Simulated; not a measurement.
# Zn2Na2Sb2, a composed functional: a self-consistent calculation at fixed positions

Program: an electronic-structure code (development build), plane waves with its own PAW datasets. The cell is disordered. It was generated, and needn't be a real material.

## Input

Lengths are in Å, energies in eV and positions fractional. Keys for the starting density, mixing and convergence are left out.

```yaml
crystal:
  lattice:
    - [5.794102, -0.553091, 0.155377]
    - [-0.227085, 4.626461, -0.459548]
    - [0.106168, 0.35011, 5.593792]
  atoms:
    - { symbol: Zn, position: [0.88923, 0.108657, 0.266768] }
    - { symbol: Zn, position: [0.529508, 0.98522, 0.750978] }
    - { symbol: Na, position: [0.854301, 0.618944, 0.590365] }
    - { symbol: Na, position: [0.322404, 0.422738, 0.536302] }
    - { symbol: Sb, position: [0.591941, 0.463239, 0.060153] }
    - { symbol: Sb, position: [0.314151, 0.911155, 0.190079] }
kpoints:
  mp_grid: { grid: [3, 4, 3], shift: [0.0, 0.0, 0.0] }
magnetization:
  spin_polarized: false
scf:
  occupations: { method: tetrahedron }
  lower_state_search: "off"
hamiltonian:
  pseudopotentials: { kind: paw }
  xc:
    exchange: { pbe: { weight: 1.0, kappa: 0.589, mu: 0.1064 } }
    correlation: pbe
basis:
  ecutwfc: 420
```

## Result

- Free energy: -22235.0112 eV per cell, -3705.8352 eV per atom (its zero depends on the PAW datasets)
- Valence electrons: 72
- k-points at the start of the run: 19
- Spin: not polarised

Electrons near each atom are the smooth valence density's integral over a sphere (radii in Å: Zn 1.40, Na 1.40, Sb 1.40). The spheres may overlap, only waves up to 11 Å⁻¹ are summed, and the values aren't ionic charges.

| Atom | Electrons |
|---|---|
| Zn 1 | 11.03 |
| Zn 2 | 11.14 |
| Na 3 | 8.31 |
| Na 4 | 8.37 |
| Sb 5 | 13.12 |
| Sb 6 | 13.11 |

Long-wave Fourier components of the smooth valence density, as the integral over the cell of the density times exp(-iG·r), in electrons:

| h k l | d, Å | Re | Im |
|---|---|---|---|
| 1 0 0 | 5.757 | -16.6 | 3.30 |
| 0 0 1 | 5.598 | 0.73 | -10.2 |
| 0 1 0 | 4.603 | 4.15 | -0.30 |
| 1 0 1 | 4.085 | -16.0 | -5.25 |
| 1 0 -1 | 3.946 | -6.93 | 10.5 |
| 1 -1 0 | 3.878 | -2.13 | -4.81 |
| 0 1 -1 | 3.613 | 8.04 | 6.03 |
| 0 1 1 | 3.501 | -0.64 | -6.72 |
| 1 1 0 | 3.366 | 3.70 | -6.23 |
| 1 -1 1 | 3.266 | -1.60 | -11.2 |
| 1 -1 -1 | 3.116 | -4.32 | -3.56 |
| 1 1 -1 | 2.889 | 23.2 | 12.8 |
| 1 1 1 | 2.881 | 2.18 | -35.2 |
| 2 0 0 | 2.878 | 0.96 | 14.9 |

This state isn't known to be the ground state.
